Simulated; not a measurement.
# GaO2, PBE with spin-orbit coupling: a self-consistent calculation at fixed positions

Program: an electronic-structure code (development build), plane waves with its own PAW datasets. The cell is a known structure type with other elements put in, then strained and with its atoms displaced. It was generated, and needn't be a real material.

## Input

Lengths are in Å, energies in eV and positions fractional. Keys for the starting density, mixing and convergence are left out.

```yaml
crystal:
  lattice:
    - [0.125712, 2.651485, 2.495939]
    - [2.617882, 0.065209, 2.556442]
    - [2.56609, 2.660195, 0.117001]
  atoms:
    - { symbol: Ga, position: [0.04033, 0.905436, 0.062913] }
    - { symbol: O, position: [0.314488, 0.233084, 0.188474] }
    - { symbol: O, position: [0.728286, 0.823263, 0.751221] }
kpoints:
  mp_grid: { grid: [6, 6, 6], shift: [0.5, 0.5, 0.0] }
magnetization:
  noncollinear: true
  spin_orbit: true
scf:
  occupations: { method: gaussian, width: 0.0287 }
hamiltonian:
  pseudopotentials: { kind: paw_fr }
  xc: pbe
basis:
  ecutwfc: 420
```

## Result

- Free energy: -4915.1576 eV per cell, -1638.3859 eV per atom (its zero depends on the PAW datasets)
- Energy extrapolated to zero smearing: -4915.1567 eV per cell
- Valence electrons: 25
- k-points at the start of the run: 108
- Spin: spinor wavefunctions, with every site's spin moment under 0.01 μB

Electrons near each atom are the smooth valence density's integral over a sphere (radii in Å: Ga 1.40, O 0.95). The spheres may overlap, only waves up to 11 Å⁻¹ are summed, and the values aren't ionic charges.

| Atom | Electrons |
|---|---|
| Ga 1 | 12.23 |
| O 2 | 5.53 |
| O 3 | 5.55 |

Long-wave Fourier components of the smooth valence density, as its integral over the cell times exp(-iG·r), in electrons:

| h k l | d, Å | Re | Im |
|---|---|---|---|
| 1 1 1 | 3.050 | 7.18 | -0.28 |
| 0 1 0 | 2.951 | 9.75 | 4.55 |
| 0 0 1 | 2.862 | 9.71 | -3.07 |
| 1 0 0 | 2.851 | 6.17 | -1.88 |
| 1 0 1 | 2.622 | -1.32 | -5.51 |
| 0 1 1 | 2.524 | 1.02 | 1.53 |
| 1 1 0 | 2.463 | 0.36 | 5.04 |
| 1 1 2 | 1.844 | 10.8 | -2.54 |
| 1 2 1 | 1.828 | 10.0 | 2.01 |
| 2 1 1 | 1.814 | 11.1 | -3.24 |
| 1 -1 0 | 1.794 | 8.51 | -4.65 |
| 0 1 -1 | 1.777 | 8.06 | 3.64 |
| 1 0 -1 | 1.704 | 10.0 | -0.44 |
| 2 1 2 | 1.599 | 4.91 | -3.84 |

A later search on this cell and these settings reached a state 15 meV per atom lower, so the state above isn't the ground state.
